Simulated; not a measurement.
# C2H3, r2SCAN: a self-consistent calculation at fixed positions

Program: an electronic-structure code (development build), plane waves with its own PAW datasets. The system is an isolated atom, molecule or cluster in a periodic box.

## Input

Lengths are in Å, energies in eV and positions fractional. Keys for the starting density, mixing and convergence are left out.

```yaml
crystal:
  lattice:
    - [11.478907, 0.0, 0.0]
    - [0.0, 10.796825, 0.0]
    - [0.0, 0.0, 12.01262]
  atoms:
    - { symbol: C, position: [0.546318428, 0.519783055, 0.450413444], spin: 1.0 }
    - { symbol: C, position: [0.513084604, 0.479393463, 0.54872422], spin: 0.0 }
    - { symbol: H, position: [0.490637728, 0.569648786, 0.398128186], spin: 0.0 }
    - { symbol: H, position: [0.427438729, 0.499186828, 0.576045773], spin: 0.0 }
    - { symbol: H, position: [0.572561271, 0.430351214, 0.601871814], spin: 0.0 }
kpoints:
  mp_grid: { grid: [1, 1, 1], shift: [0.0, 0.0, 0.0] }
magnetization:
  spin_polarized: true
scf:
  occupations: { method: fermi_dirac }
hamiltonian:
  pseudopotentials: { kind: paw }
  xc: r2scan
basis:
  ecutwfc: 500
```

## Result

- Free energy: -548.3284 eV per cell, -109.6657 eV per atom (its zero depends on the PAW datasets)
- Energy extrapolated to zero smearing: -548.3284 eV per cell
- Valence electrons: 11
- k-points at the start of the run: 1
- Spin: collinear
- Total spin moment of the cell: about 1.0 μB

Electrons near each atom are the smooth valence density's integral over a sphere (radii in Å: C 1.06, H 0.66). The spheres may overlap, only waves up to 11 Å⁻¹ are summed, and the values aren't ionic charges. The spin moments are the program's own, from other spheres that don't overlap.

| Atom | Electrons | Spin moment, μB |
|---|---|---|
| C 1 | 4.23 | 0.18 |
| C 2 | 4.66 | -0.02 |
| H 3 | 0.92 | 0.02 |
| H 4 | 0.90 | 0.03 |
| H 5 | 0.88 | 0.02 |

Long-wave Fourier components of the smooth valence density, as its integral over the cell times exp(-iG·r), in electrons:

| h k l | d, Å | Re | Im |
|---|---|---|---|
| 0 0 1 | 12.013 | -9.80 | 0.39 |
| 1 0 0 | 11.479 | -10.2 | 1.43 |
| 0 1 0 | 10.797 | -10.3 | -0.04 |
| 1 0 1 | 8.299 | 9.30 | -1.63 |
| 1 0 -1 | 8.299 | 8.96 | -0.93 |
| 0 1 1 | 8.030 | 9.89 | -0.35 |
| 0 1 -1 | 8.030 | 8.49 | 0.42 |
| 1 1 0 | 7.865 | 9.64 | -1.30 |
| 1 -1 0 | 7.865 | 9.53 | -1.34 |
| 1 1 1 | 6.580 | -9.42 | 1.63 |
| 1 1 -1 | 6.580 | -7.77 | 0.69 |
| 1 -1 1 | 6.580 | -8.06 | 1.42 |
| 1 -1 -1 | 6.580 | -9.01 | 0.99 |
| 0 0 2 | 6.006 | 6.78 | -0.67 |

This state isn't known to be the ground state.
